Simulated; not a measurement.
# TaAs, r2SCAN: a self-consistent calculation at fixed positions

Program: an electronic-structure code (development build), plane waves with its own PAW datasets. The cell is a known structure type with other elements put in, then strained and with its atoms displaced. It was generated, and needn't be a real material.

## Input

Lengths are in Å, energies in eV and positions fractional. Keys for the starting density, mixing and convergence are left out.

```yaml
crystal:
  lattice:
    - [-0.01275, 2.754824, 2.724789]
    - [2.795154, -0.078054, 2.790093]
    - [2.754206, 2.77918, -0.037106]
  atoms:
    - { symbol: Ta, position: [0.567187, 0.360877, 0.617907] }
    - { symbol: As, position: [0.003374, 0.046231, 0.010002] }
kpoints:
  mp_grid: { grid: [6, 6, 6], shift: [0.5, 0.0, 0.5] }
magnetization:
  spin_polarized: false
scf:
  occupations: { method: gaussian, width: 0.0738 }
  lower_state_search: "off"
hamiltonian:
  pseudopotentials: { kind: paw }
  xc: r2scan
basis:
  ecutwfc: 500
```

## Result

- Free energy: -14807.8155 eV per cell, -7403.9077 eV per atom (its zero depends on the PAW datasets)
- Energy extrapolated to zero smearing: -14807.8126 eV per cell
- Valence electrons: 28
- k-points at the start of the run: 108
- Spin: not polarised

Electrons near each atom are the smooth valence density's integral over a sphere (radii in Å: Ta 1.40, As 1.40). The spheres may overlap, only waves up to 11 Å⁻¹ are summed, and the values aren't ionic charges.

| Atom | Electrons |
|---|---|
| Ta 1 | 11.12 |
| As 2 | 14.52 |

Long-wave Fourier components of the smooth valence density, as its integral over the cell times exp(-iG·r), in electrons:

| h k l | d, Å | Re | Im |
|---|---|---|---|
| 0 1 0 | 3.289 | 5.69 | -8.74 |
| 0 0 1 | 3.226 | 5.40 | 4.18 |
| 1 0 0 | 3.188 | 4.19 | 2.68 |
| 1 1 1 | 3.170 | 3.12 | -1.88 |
| 1 0 1 | 2.804 | 11.9 | -6.30 |
| 0 1 1 | 2.781 | 14.8 | -2.49 |
| 1 1 0 | 2.775 | 14.3 | -0.31 |
| 0 1 -1 | 2.009 | 6.82 | 1.88 |
| 1 -1 0 | 1.993 | 7.80 | -1.42 |
| 1 2 1 | 1.974 | 8.40 | -2.48 |
| 1 1 2 | 1.956 | 8.00 | -5.75 |
| 1 0 -1 | 1.955 | 10.1 | 1.32 |
| 2 1 1 | 1.937 | 8.73 | -4.70 |
| 1 -1 1 | 1.716 | 6.94 | 3.54 |

This state isn't known to be the ground state.
